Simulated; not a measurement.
# La4Ge4Mg2, r2SCAN: a self-consistent calculation at fixed positions

Program: an electronic-structure code (development build), plane waves with its own PAW datasets. The cell is a known structure type with other elements put in, then strained and with its atoms displaced. It was generated, and needn't be a real material.

## Input

Lengths are in Å, energies in eV and positions fractional. Keys for the starting density, mixing and convergence are left out.

```yaml
crystal:
  lattice:
    - [7.663502, 0.388013, -0.11684]
    - [0.388013, 7.610133, 0.160071]
    - [-0.068816, 0.094278, 4.344936]
  atoms:
    - { symbol: La, position: [0.163567, 0.734379, 0.519724] }
    - { symbol: La, position: [0.334733, 0.160592, 0.516769] }
    - { symbol: La, position: [0.828374, 0.317446, 0.481459] }
    - { symbol: La, position: [0.684491, 0.821502, 0.510051] }
    - { symbol: Ge, position: [0.357816, 0.8457, 0.039716] }
    - { symbol: Ge, position: [0.120872, 0.354864, 0.006802] }
    - { symbol: Ge, position: [0.634003, 0.119731, 0.929479] }
    - { symbol: Ge, position: [0.908362, 0.620522, 0.947055] }
    - { symbol: Mg, position: [0.000126, 0.00615, 0.89662] }
    - { symbol: Mg, position: [0.484169, 0.486459, 0.96318] }
kpoints:
  mp_grid: { grid: [3, 3, 4], shift: [0.0, 0.5, 0.0] }
magnetization:
  spin_polarized: false
scf:
  occupations: { method: cold, width: 0.0266 }
  lower_state_search: "off"
hamiltonian:
  pseudopotentials: { kind: paw }
  xc: r2scan
basis:
  ecutwfc: 500
```

## Result

- Free energy: -46128.8813 eV per cell, -4612.8881 eV per atom (its zero depends on the PAW datasets)
- Energy extrapolated to zero smearing: -46128.8815 eV per cell
- Valence electrons: 120
- k-points at the start of the run: 19
- Spin: not polarised

Electrons near each atom are the smooth valence density's integral over a sphere (radii in Å: La 1.40, Ge 1.40, Mg 1.40). The spheres may overlap, only waves up to 11 Å⁻¹ are summed, and the values aren't ionic charges.

| Atom | Electrons |
|---|---|
| La 1 | 8.34 |
| La 2 | 8.27 |
| La 3 | 8.24 |
| La 4 | 8.24 |
| Ge 5 | 13.11 |
| Ge 6 | 13.10 |
| Ge 7 | 13.09 |
| Ge 8 | 13.13 |
| Mg 9 | 9.01 |
| Mg 10 | 8.80 |

Long-wave Fourier components of the smooth valence density, as its integral over the cell times exp(-iG·r), in electrons:

| h k l | d, Å | Re | Im |
|---|---|---|---|
| 1 0 0 | 7.630 | 4.39 | -2.56 |
| 0 1 0 | 7.575 | 3.67 | 0.59 |
| 1 1 0 | 5.674 | -7.96 | 0.67 |
| 1 -1 0 | 5.120 | -14.6 | -0.89 |
| 0 0 1 | 4.340 | 32.7 | 13.5 |
| 0 1 1 | 3.841 | -3.15 | 2.03 |
| 1 0 -1 | 3.830 | 8.02 | -7.82 |
| 2 0 0 | 3.815 | 4.62 | 0.95 |
| 0 2 0 | 3.788 | -5.06 | 2.04 |
| 1 0 1 | 3.718 | -4.84 | -0.15 |
| 0 1 -1 | 3.695 | -6.65 | -4.37 |
| 2 1 0 | 3.557 | -22.2 | -4.82 |
| 1 2 0 | 3.540 | 15.8 | 4.87 |
| 1 1 1 | 3.461 | -9.57 | 4.00 |

This state isn't known to be the ground state.
